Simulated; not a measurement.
# Ag3BO, PBE0: a self-consistent calculation at fixed positions

Program: an electronic-structure code (development build), plane waves with its own PAW datasets. The cell is a known structure type with other elements put in, at an estimated volume. It was generated, and needn't be a real material.

## Input

Lengths are in Å, energies in eV and positions fractional. Keys for the starting density, mixing and convergence are left out.

```yaml
crystal:
  lattice:
    - [3.78249, 0.0, 0.0]
    - [0.0, 3.78249, 0.0]
    - [0.0, 0.0, 4.791785]
  atoms:
    - { symbol: Ag, position: [0.0, 0.5, 0.5] }
    - { symbol: Ag, position: [0.5, 0.0, 0.5] }
    - { symbol: B, position: [0.5, 0.5, 0.665] }
    - { symbol: O, position: [0.0, 0.0, 0.0] }
    - { symbol: Ag, position: [0.5, 0.5, 0.1076] }
kpoints:
  mp_grid: { grid: [3, 3, 3], shift: [0, 0, 0] }
magnetization:
  spin_polarized: false
scf:
  occupations: { method: fermi_dirac }
hamiltonian:
  pseudopotentials: { kind: paw }
  xc: pbe0
basis:
  ecutwfc: 420
```

## Result

The hybrid ran on the mesh above. Its free energy and density were then corrected to a 5×5×4 mesh, by adding the change that a PBE run showed between the two meshes.

- Free energy: -23494.4918 eV per cell, -4698.8984 eV per atom (its zero depends on the PAW datasets)
- Valence electrons: 66
- k-points at the start of the run: 6
- Spin: not polarised

Electrons near each atom are the smooth valence density's integral over a sphere (radii in Å: Ag 1.40, B 1.15, O 0.95). The spheres may overlap, only waves up to 11 Å⁻¹ are summed, and the values aren't ionic charges.

| Atom | Electrons |
|---|---|
| Ag 1 | 18.52 |
| Ag 2 | 18.52 |
| B 3 | 3.14 |
| O 4 | 5.35 |
| Ag 5 | 18.13 |

Long-wave Fourier components of the smooth valence density, as its integral over the cell times exp(-iG·r), in electrons:

| h k l | d, Å | Re | Im |
|---|---|---|---|
| 0 0 1 | 4.792 | -15.0 | -8.09 |
| 0 1 0 | 3.783 | -11.1 | 0.00 |
| 1 0 0 | 3.783 | -11.1 | 0.00 |
| 0 1 1 | 2.969 | -4.61 | 6.74 |
| 0 1 -1 | 2.969 | -4.61 | -6.74 |
| 1 0 1 | 2.969 | -4.61 | 6.74 |
| 1 0 -1 | 2.969 | -4.61 | -6.74 |
| 1 1 0 | 2.675 | -6.28 | 0.00 |
| 1 -1 0 | 2.675 | -6.28 | 0.00 |
| 0 0 2 | 2.396 | 26.2 | -10.9 |
| 1 1 1 | 2.335 | 31.2 | -5.73 |
| 1 1 -1 | 2.335 | 31.2 | 5.73 |
| 1 -1 1 | 2.335 | 31.2 | -5.73 |
| 1 -1 -1 | 2.335 | 31.2 | 5.73 |

This state isn't known to be the ground state.
